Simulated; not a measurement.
# Cl2H8F2, a composed functional: a self-consistent calculation at fixed positions

Program: an electronic-structure code (development build), plane waves with its own PAW datasets. The cell is a known structure type with other elements put in, then strained and with its atoms displaced. It was generated, and needn't be a real material.

## Input

Lengths are in Å, energies in eV and positions fractional. Keys for the starting density, mixing and convergence are left out.

```yaml
crystal:
  lattice:
    - [5.096896, -0.002497, 0.010362]
    - [-2.55061, 4.42559, -0.026765]
    - [0.01672, -0.040217, 8.19001]
  atoms:
    - { symbol: Cl, position: [0.347333, 0.679203, 0.376979] }
    - { symbol: Cl, position: [0.678784, 0.339959, 0.873187] }
    - { symbol: H, position: [0.360527, 0.664137, 0.234887] }
    - { symbol: H, position: [0.654454, 0.330401, 0.732457] }
    - { symbol: H, position: [0.455228, 0.56481, 0.421424] }
    - { symbol: H, position: [0.943895, 0.459015, 0.921518] }
    - { symbol: H, position: [0.444671, 0.911978, 0.427231] }
    - { symbol: H, position: [0.548312, 0.448495, 0.922934] }
    - { symbol: H, position: [0.079619, 0.540789, 0.427795] }
    - { symbol: H, position: [0.539004, 0.073969, 0.91994] }
    - { symbol: F, position: [0.323854, 0.665268, 0.002446] }
    - { symbol: F, position: [0.660381, 0.336278, 0.498394] }
kpoints:
  mp_grid: { grid: [4, 4, 3], shift: [0.0, 0.0, 0.5] }
magnetization:
  spin_polarized: false
scf:
  occupations: { method: gaussian, width: 0.045 }
  lower_state_search: "off"
hamiltonian:
  pseudopotentials: { kind: paw }
  xc: { exchange: rpw86, correlation: lyp }
basis:
  ecutwfc: 420
```

## Result

- Free energy: -3923.9245 eV per cell, -326.9937 eV per atom (its zero depends on the PAW datasets)
- Energy extrapolated to zero smearing: -3923.9189 eV per cell
- Valence electrons: 36
- k-points at the start of the run: 26
- Spin: not polarised

Electrons near each atom are the smooth valence density's integral over a sphere (radii in Å: Cl 1.28, H 0.66, F 0.96). The spheres may overlap, only waves up to 11 Å⁻¹ are summed, and the values aren't ionic charges.

| Atom | Electrons |
|---|---|
| Cl 1 | 7.61 |
| Cl 2 | 7.44 |
| H 3 | 0.95 |
| H 4 | 0.95 |
| H 5 | 1.16 |
| H 6 | 0.83 |
| H 7 | 1.04 |
| H 8 | 1.00 |
| H 9 | 0.87 |
| H 10 | 0.87 |
| F 11 | 6.58 |
| F 12 | 6.59 |

Long-wave Fourier components of the smooth valence density, as its integral over the cell times exp(-iG·r), in electrons:

| h k l | d, Å | Re | Im |
|---|---|---|---|
| 0 0 1 | 8.190 | -0.17 | -0.01 |
| 0 1 0 | 4.424 | -13.4 | 0.54 |
| 1 -1 0 | 4.418 | -13.5 | -0.02 |
| 1 0 0 | 4.415 | -13.4 | 0.02 |
| 0 0 2 | 4.095 | 13.5 | 12.3 |
| 0 1 -1 | 3.909 | -7.52 | 4.24 |
| 1 -1 1 | 3.902 | 6.77 | 4.10 |
| 1 0 -1 | 3.888 | 7.99 | -4.92 |
| 1 0 1 | 3.884 | -6.02 | -3.71 |
| 0 1 1 | 3.877 | 7.15 | 3.69 |
| 1 -1 -1 | 3.875 | -7.86 | 4.55 |
| 0 1 -2 | 3.020 | -5.71 | 4.31 |
| 1 -1 2 | 3.016 | -5.92 | -4.55 |
| 1 0 -2 | 3.004 | -4.86 | 3.67 |

This state isn't known to be the ground state.
